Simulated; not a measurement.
# Cd2Nb2, PBE with spin-orbit coupling: a self-consistent calculation at fixed positions

Program: an electronic-structure code (development build), plane waves with its own PAW datasets. The cell is a known structure type with other elements put in, then strained and with its atoms displaced. It was generated, and needn't be a real material.

## Input

Lengths are in Å, energies in eV and positions fractional. Keys for the starting density, mixing and convergence are left out.

```yaml
crystal:
  lattice:
    - [-0.003712, 3.501775, 0.014981]
    - [3.52329, -0.003712, 0.030486]
    - [1.70821, 1.723685, -5.996434]
  atoms:
    - { symbol: Cd, position: [0.424578, 0.41938, 0.172839] }
    - { symbol: Cd, position: [0.126478, 0.655646, 0.680295] }
    - { symbol: Nb, position: [0.990764, 0.982297, 0.984762] }
    - { symbol: Nb, position: [0.750043, 0.243971, 0.507966] }
kpoints:
  mp_grid: { grid: [5, 5, 3], shift: [0.5, 0.0, 0.5] }
magnetization:
  noncollinear: true
  spin_orbit: true
scf:
  occupations: { method: gaussian, width: 0.0235 }
hamiltonian:
  pseudopotentials: { kind: paw_fr }
  xc: pbe
basis:
  ecutwfc: 420
```

## Result

- Free energy: -25615.2130 eV per cell, -6403.8032 eV per atom (its zero depends on the PAW datasets)
- Energy extrapolated to zero smearing: -25615.2122 eV per cell
- Valence electrons: 66
- k-points at the start of the run: 38
- Spin: spinor wavefunctions, with every site's spin moment under 0.01 μB

Electrons near each atom are the smooth valence density's integral over a sphere (radii in Å: Cd 1.40, Nb 1.40). The spheres may overlap, only waves up to 11 Å⁻¹ are summed, and the values aren't ionic charges.

| Atom | Electrons |
|---|---|
| Cd 1 | 19.22 |
| Cd 2 | 19.37 |
| Nb 3 | 11.45 |
| Nb 4 | 11.39 |

Long-wave Fourier components of the smooth valence density, as its integral over the cell times exp(-iG·r), in electrons:

| h k l | d, Å | Re | Im |
|---|---|---|---|
| 0 0 1 | 6.018 | 0.71 | 1.97 |
| 0 1 0 | 3.397 | -12.8 | -1.86 |
| 1 0 0 | 3.370 | 4.91 | -8.82 |
| 0 1 1 | 3.365 | -11.9 | 4.76 |
| 1 0 1 | 3.355 | 0.36 | 15.4 |
| 0 0 2 | 3.009 | -2.87 | -20.8 |
| 0 1 -1 | 2.670 | 17.7 | -4.53 |
| 1 0 -1 | 2.649 | -5.58 | -22.3 |
| 1 0 2 | 2.627 | -4.40 | 18.1 |
| 0 1 2 | 2.625 | 18.3 | 6.88 |
| 1 -1 0 | 2.486 | 0.19 | -2.57 |
| 1 1 1 | 2.481 | 0.08 | -2.47 |
| 1 1 0 | 2.308 | 17.6 | 20.4 |
| 1 -1 1 | 2.303 | 20.4 | -18.6 |

This state isn't known to be the ground state.
